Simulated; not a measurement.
# Ir4Ho2Si4, PBE +U: a self-consistent calculation at fixed positions

Program: an electronic-structure code (development build), plane waves with its own PAW datasets. The cell is a known structure type with other elements put in, at an estimated volume. It was generated, and needn't be a real material.

## Input

Lengths are in Å, energies in eV and positions fractional. Keys for the starting density, mixing and convergence are left out.

```yaml
crystal:
  lattice:
    - [4.13813092, 4.13813092, 0.0]
    - [-4.13813092, 4.13813092, 0.0]
    - [2.06906546, 2.06906546, -4.76928628]
  atoms:
    - { symbol: Ir, position: [0.0, 0.75, 0.5], spin: 1.0 }
    - { symbol: Ir, position: [0.5, 0.25, 0.5], spin: -1.0 }
    - { symbol: Ir, position: [0.0, 0.25, 0.5], spin: 1.0 }
    - { symbol: Ir, position: [0.5, 0.75, 0.5], spin: -1.0 }
    - { symbol: Ho, position: [0.0, 0.0, 0.0], spin: 4.0 }
    - { symbol: Ho, position: [0.5, 0.5, 0.0], spin: -4.0 }
    - { symbol: Si, position: [0.375, 0.0, 0.25] }
    - { symbol: Si, position: [0.875, 0.5, 0.25] }
    - { symbol: Si, position: [0.125, 0.5, 0.75] }
    - { symbol: Si, position: [0.625, 0.0, 0.75] }
kpoints:
  mp_grid: { grid: [4, 3, 4], shift: [0.0, 0.0, 0.0] }
magnetization:
  spin_polarized: true
scf:
  occupations: { method: cold, width: 0.0371 }
hamiltonian:
  pseudopotentials: { kind: paw }
  xc: pbe
  hubbard:
    projectors: all-electron-ortho-atomic
    sites:
      - { species: Ho, l: f, u_eff: 4.37 }
      - { species: Ir, l: d, u_eff: 3.18 }
basis:
  ecutwfc: 420
```

## Result

- Free energy: -72922.5907 eV per cell, -7292.2591 eV per atom (its zero depends on the PAW datasets)
- Energy extrapolated to zero smearing: -72922.5903 eV per cell
- Valence electrons: 126
- k-points at the start of the run: 20
- Spin: collinear
- Total spin moment of the cell: about 0.0 μB

Electrons near each atom are the smooth valence density's integral over a sphere (radii in Å: Ir 1.40, Ho 1.40, Si 1.40). The spheres may overlap, only waves up to 11 Å⁻¹ are summed, and the values aren't ionic charges. The spin moments are the program's own, from other spheres that don't overlap.

| Atom | Electrons | Spin moment, μB |
|---|---|---|
| Ir 1 | 16.37 | 0.00 |
| Ir 2 | 16.37 | 0.00 |
| Ir 3 | 16.37 | 0.00 |
| Ir 4 | 16.37 | 0.00 |
| Ho 5 | 18.75 | 3.98 |
| Ho 6 | 18.75 | -3.98 |
| Si 7 | 4.10 | 0.00 |
| Si 8 | 4.10 | 0.00 |
| Si 9 | 4.10 | 0.00 |
| Si 10 | 4.10 | 0.00 |

Long-wave Fourier components of the smooth valence density, as its integral over the cell times exp(-iG·r), in electrons:

| h k l | d, Å | Re | Im |
|---|---|---|---|
| 0 0 1 | 4.769 | -20.4 | 0.00 |
| 1 1 0 | 3.796 | 25.7 | 0.00 |
| 1 1 1 | 3.796 | 25.7 | 0.00 |
| 1 -1 0 | 3.796 | 25.7 | 0.00 |
| 1 -1 1 | 3.796 | 25.7 | 0.00 |
| 0 2 0 | 2.926 | -8.95 | 0.00 |
| 2 0 1 | 2.926 | -8.90 | 0.00 |
| 1 1 2 | 2.521 | 24.9 | 0.00 |
| 1 1 -1 | 2.521 | 24.9 | 0.00 |
| 1 -1 2 | 2.521 | 24.9 | 0.00 |
| 1 -1 -1 | 2.521 | 24.9 | 0.00 |
| 0 2 1 | 2.494 | 55.4 | 0.00 |
| 0 2 -1 | 2.494 | 55.4 | 0.00 |
| 2 0 0 | 2.494 | 55.4 | 0.00 |

This state isn't known to be the ground state. An open f shell has many self-consistent states, and a run often ends in a higher one.
